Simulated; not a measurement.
# Se4Eu4, PBE: a self-consistent calculation at fixed positions

Program: an electronic-structure code (development build), plane waves with its own PAW datasets. The cell is strained, with displaced atoms. It was generated, and needn't be a real material.

## Input

Lengths are in Å, energies in eV and positions fractional. Keys for the starting density, mixing and convergence are left out.

```yaml
crystal:
  lattice:
    - [-3.298357, 6.394821, 3.184642]
    - [3.202786, -3.185834, 6.250559]
    - [3.159276, 3.130761, -0.005782]
  atoms:
    - { symbol: Se, position: [0.232655, 0.366702, 0.885263] }
    - { symbol: Se, position: [0.248067, 0.880622, 0.389164] }
    - { symbol: Se, position: [0.754219, 0.138146, 0.601909] }
    - { symbol: Se, position: [0.75868, 0.621539, 0.122402] }
    - { symbol: Eu, position: [0.004121, 0.005835, 0.010313] }
    - { symbol: Eu, position: [0.99008, 0.507727, 0.4917] }
    - { symbol: Eu, position: [0.497482, 0.739572, 0.77223] }
    - { symbol: Eu, position: [0.502828, 0.253223, 0.235816] }
kpoints:
  mp_grid: { grid: [3, 3, 4], shift: [0.5, 0.0, 0.0] }
magnetization:
  spin_polarized: false
scf:
  occupations: { method: fermi_dirac }
  lower_state_search: "off"
hamiltonian:
  pseudopotentials: { kind: paw }
  xc: pbe
basis:
  ecutwfc: 420
```

## Result

- Free energy: -56930.3508 eV per cell, -7116.2938 eV per atom (its zero depends on the PAW datasets)
- Energy extrapolated to zero smearing: -56928.5246 eV per cell
- Valence electrons: 132
- k-points at the start of the run: 19
- Spin: not polarised

Electrons near each atom are the smooth valence density's integral over a sphere (radii in Å: Se 1.40, Eu 1.40). The spheres may overlap, only waves up to 11 Å⁻¹ are summed, and the values aren't ionic charges.

| Atom | Electrons |
|---|---|
| Se 1 | 15.03 |
| Se 2 | 15.01 |
| Se 3 | 15.02 |
| Se 4 | 15.04 |
| Eu 5 | 14.70 |
| Eu 6 | 14.71 |
| Eu 7 | 14.68 |
| Eu 8 | 14.71 |

Long-wave Fourier components of the smooth valence density, as its integral over the cell times exp(-iG·r), in electrons:

| h k l | d, Å | Re | Im |
|---|---|---|---|
| 0 1 0 | 7.572 | -1.50 | -1.86 |
| 1 0 0 | 7.430 | 3.01 | 0.64 |
| 1 -1 0 | 5.892 | -0.65 | -2.68 |
| 1 1 0 | 4.862 | 0.58 | -3.67 |
| 0 0 1 | 4.271 | 1.50 | -2.57 |
| 1 0 1 | 4.251 | 0.27 | -2.77 |
| 0 1 1 | 3.812 | -2.97 | -1.01 |
| 1 -1 1 | 3.793 | 2.47 | 2.64 |
| 0 2 0 | 3.786 | -1.90 | -2.92 |
| 2 0 0 | 3.715 | -3.76 | -0.20 |
| 1 -2 0 | 3.667 | -4.09 | -0.29 |
| 0 1 -1 | 3.634 | -4.04 | 0.87 |
| 1 1 1 | 3.626 | -4.11 | -0.82 |
| 2 -1 0 | 3.618 | 2.08 | -2.54 |

This state isn't known to be the ground state.
